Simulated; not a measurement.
# NiO2H2, PBE with spin-orbit coupling: a self-consistent calculation at fixed positions

Program: an electronic-structure code (development build), plane waves with its own PAW datasets. The cell is strained, with displaced atoms. It was generated, and needn't be a real material.

## Input

Lengths are in Å, energies in eV and positions fractional. Keys for the starting density, mixing and convergence are left out.

```yaml
crystal:
  lattice:
    - [3.156946, 0.063024, -0.030857]
    - [-1.523893, 2.672682, 0.112485]
    - [-0.045455, 0.165088, 4.557282]
  atoms:
    - { symbol: Ni, position: [0.009069, 0.9877, 0.013666], spin: 2, spin_axis: [0.99975, 0.01996, -0.00977] }
    - { symbol: O, position: [0.310154, 0.655061, 0.231889] }
    - { symbol: O, position: [0.682182, 0.327374, 0.777726] }
    - { symbol: H, position: [0.309094, 0.668402, 0.447432] }
    - { symbol: H, position: [0.692331, 0.359244, 0.541161] }
kpoints:
  mp_grid: { grid: [6, 7, 4], shift: [0.0, 0.0, 0.0] }
magnetization:
  noncollinear: true
  spin_orbit: true
scf:
  occupations: { method: fermi_dirac }
hamiltonian:
  pseudopotentials: { kind: paw_fr }
  xc: pbe
basis:
  ecutwfc: 420
```

## Result

- Free energy: -7005.5094 eV per cell, -1401.1019 eV per atom (its zero depends on the PAW datasets)
- Energy extrapolated to zero smearing: -7005.5087 eV per cell
- Valence electrons: 32
- k-points at the start of the run: 168
- Spin: spinor wavefunctions
- Total spin moment of the cell: about (2.0, 0.0, 0.0) μB

Electrons near each atom are the smooth valence density's integral over a sphere (radii in Å: Ni 1.38, O 0.95, H 0.66). The spheres may overlap, only waves up to 11 Å⁻¹ are summed, and the values aren't ionic charges. The spin moments are the program's own, under a smooth weight round each atom that overlaps its neighbours', so an atom can show some of a neighbour's spin and they needn't add up to the total.

| Atom | Electrons | Spin moment (x, y, z), μB |
|---|---|---|
| Ni 1 | 17.65 | 1.58, 0.03, -0.02 |
| O 2 | 5.85 | 0.29, 0.01, 0.00 |
| O 3 | 5.75 | 0.27, 0.01, 0.00 |
| H 4 | 1.01 | 0.12, 0.00, 0.00 |
| H 5 | 0.82 | 0.11, 0.00, 0.00 |

Long-wave Fourier components of the smooth valence density, as its integral over the cell times exp(-iG·r), in electrons:

| h k l | d, Å | Re | Im |
|---|---|---|---|
| 0 0 1 | 4.548 | 15.7 | -1.42 |
| 1 0 0 | 2.773 | 9.31 | -0.83 |
| 0 1 0 | 2.697 | 7.98 | 0.81 |
| 1 -1 0 | 2.675 | 7.29 | -1.58 |
| 0 1 1 | 2.397 | 18.4 | 0.02 |
| 1 0 1 | 2.387 | 4.64 | -1.65 |
| 1 -1 -1 | 2.363 | 5.54 | -0.58 |
| 1 0 -1 | 2.349 | 18.5 | 0.66 |
| 0 0 2 | 2.274 | 5.08 | -1.51 |
| 1 -1 1 | 2.253 | 16.8 | -2.74 |
| 0 1 -1 | 2.249 | 5.11 | 1.29 |
| 0 1 2 | 1.804 | 12.8 | -0.94 |
| 1 -1 -2 | 1.781 | 11.3 | 0.40 |
| 1 0 2 | 1.774 | 9.98 | -2.15 |

This state isn't known to be the ground state.
